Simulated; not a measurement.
# O3Cu2Lu, B3LYP: a self-consistent calculation at fixed positions

Program: an electronic-structure code (development build), plane waves with its own PAW datasets. The cell is a known structure type with other elements put in, then strained and with its atoms displaced. It was generated, and needn't be a real material.

## Input

Lengths are in Å, energies in eV and positions fractional. Keys for the starting density, mixing and convergence are left out.

```yaml
crystal:
  lattice:
    - [3.854631, 0.035572, -0.079452]
    - [1.875003, -5.694035, -0.048124]
    - [0.070586, -0.005073, -3.441442]
  atoms:
    - { symbol: O, position: [0.570693, 0.979149, 0.999524] }
    - { symbol: Cu, position: [0.326455, 0.311939, 0.057628], spin: 1.0 }
    - { symbol: Cu, position: [0.680977, 0.681717, 0.007705], spin: 1.0 }
    - { symbol: O, position: [0.169881, 0.651464, 0.001895] }
    - { symbol: O, position: [0.868256, 0.362998, 0.990089] }
    - { symbol: Lu, position: [0.015753, 0.989598, 0.468195] }
kpoints:
  mp_grid: { grid: [5, 3, 5], shift: [0, 0, 0] }
magnetization:
  spin_polarized: true
scf:
  occupations: { method: fermi_dirac }
hamiltonian:
  pseudopotentials: { kind: paw }
  xc: b3lyp
basis:
  ecutwfc: 420
```

## Result

- Free energy: -29716.1952 eV per cell, -4952.6992 eV per atom (its zero depends on the PAW datasets)
- Energy extrapolated to zero smearing: -29716.1886 eV per cell
- Valence electrons: 81
- k-points at the start of the run: 38
- Spin: collinear
- Total spin moment of the cell: about 0.5 μB

Electrons near each atom are the smooth valence density's integral over a sphere (radii in Å: O 0.95, Cu 1.40, Lu 1.40). The spheres may overlap, only waves up to 11 Å⁻¹ are summed, and the values aren't ionic charges. The spin moments are the program's own, from other spheres that don't overlap.

| Atom | Electrons | Spin moment, μB |
|---|---|---|
| O 1 | 5.84 | 0.02 |
| Cu 2 | 19.55 | -0.13 |
| Cu 3 | 20.06 | 0.48 |
| O 4 | 5.74 | 0.12 |
| O 5 | 5.79 | 0.02 |
| Lu 6 | 22.63 | 0.01 |

Long-wave Fourier components of the smooth valence density, as its integral over the cell times exp(-iG·r), in electrons:

| h k l | d, Å | Re | Im |
|---|---|---|---|
| 0 1 0 | 5.711 | 6.49 | 2.12 |
| 1 0 0 | 3.670 | 6.32 | -0.17 |
| 1 1 0 | 3.630 | -3.38 | 0.59 |
| 0 0 1 | 3.439 | 26.3 | -9.61 |
| 0 1 1 | 2.951 | -32.3 | -0.97 |
| 0 1 -1 | 2.942 | -24.9 | 1.61 |
| 0 2 0 | 2.856 | -0.91 | 2.80 |
| 1 -1 0 | 2.733 | 31.7 | -0.92 |
| 1 2 0 | 2.683 | 30.6 | 3.44 |
| 1 0 1 | 2.559 | -29.8 | 3.20 |
| 1 1 1 | 2.548 | -30.2 | 1.30 |
| 1 0 -1 | 2.463 | -20.9 | 3.96 |
| 1 1 -1 | 2.448 | -35.9 | 0.37 |
| 0 2 1 | 2.201 | -25.3 | -1.10 |

This state isn't known to be the ground state.
